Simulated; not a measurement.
# Cl2O8K2, a composed functional: a self-consistent calculation at fixed positions

Program: an electronic-structure code (development build), plane waves with its own PAW datasets. The cell is a known structure type with other elements put in, then strained and with its atoms displaced. It was generated, and needn't be a real material.

## Input

Lengths are in Å, energies in eV and positions fractional. Keys for the starting density, mixing and convergence are left out.

```yaml
crystal:
  lattice:
    - [0.110458, 5.533074, -0.075726]
    - [5.363406, 0.110458, -0.041366]
    - [2.782355, 2.90492, -6.066308]
  atoms:
    - { symbol: Cl, position: [0.519774, 0.50436, 0.986307] }
    - { symbol: Cl, position: [0.24142, 0.76723, 0.477388] }
    - { symbol: O, position: [0.213993, 0.35681, 0.664374] }
    - { symbol: O, position: [0.086954, 0.330268, 0.13746] }
    - { symbol: O, position: [0.051669, 0.985736, 0.663956] }
    - { symbol: O, position: [0.762921, 0.463427, 0.143704] }
    - { symbol: O, position: [0.49026, 0.868659, 0.839298] }
    - { symbol: O, position: [0.646345, 0.868762, 0.356959] }
    - { symbol: O, position: [0.612251, 0.250653, 0.849079] }
    - { symbol: O, position: [0.015673, 0.765019, 0.340898] }
    - { symbol: K, position: [0.02082, 0.009422, 0.011387] }
    - { symbol: K, position: [0.75648, 0.217816, 0.503925] }
kpoints:
  mp_grid: { grid: [4, 4, 3], shift: [0.5, 0.5, 0.5] }
magnetization:
  spin_polarized: false
scf:
  occupations: { method: fermi_dirac }
  lower_state_search: "off"
hamiltonian:
  pseudopotentials: { kind: paw }
  xc:
    exchange: { pbe: { weight: 1.0, kappa: 0.815, mu: 0.1229 } }
    correlation: lyp
basis:
  ecutwfc: 420
```

## Result

- Free energy: -9600.2457 eV per cell, -800.0205 eV per atom (its zero depends on the PAW datasets)
- Energy extrapolated to zero smearing: -9600.1175 eV per cell
- Valence electrons: 80
- k-points at the start of the run: 24
- Spin: not polarised

Electrons near each atom are the smooth valence density's integral over a sphere (radii in Å: Cl 1.28, O 0.95, K 1.40). The spheres may overlap, only waves up to 11 Å⁻¹ are summed, and the values aren't ionic charges.

| Atom | Electrons |
|---|---|
| Cl 1 | 6.07 |
| Cl 2 | 6.00 |
| O 3 | 5.26 |
| O 4 | 5.28 |
| O 5 | 5.26 |
| O 6 | 5.27 |
| O 7 | 5.37 |
| O 8 | 5.29 |
| O 9 | 5.31 |
| O 10 | 5.35 |
| K 11 | 8.14 |
| K 12 | 8.09 |

Long-wave Fourier components of the smooth valence density, as its integral over the cell times exp(-iG·r), in electrons:

| h k l | d, Å | Re | Im |
|---|---|---|---|
| 0 0 1 | 6.006 | 1.07 | 0.52 |
| 1 0 1 | 5.074 | 2.72 | -6.98 |
| 1 0 0 | 4.971 | 6.44 | 4.18 |
| 0 1 1 | 4.921 | 1.56 | -0.05 |
| 0 1 0 | 4.868 | 5.85 | -3.89 |
| 1 1 1 | 3.928 | -1.78 | -4.93 |
| 1 -1 0 | 3.773 | 0.56 | 1.67 |
| 1 1 2 | 3.333 | 8.72 | -1.34 |
| 1 0 2 | 3.285 | -6.76 | -13.7 |
| 1 1 0 | 3.243 | 11.2 | -1.87 |
| 0 1 2 | 3.230 | -13.1 | 7.15 |
| 1 -1 1 | 3.207 | 7.56 | -1.32 |
| 1 0 -1 | 3.202 | -9.83 | 9.03 |
| 0 1 -1 | 3.186 | -11.6 | -10.7 |

This state isn't known to be the ground state.
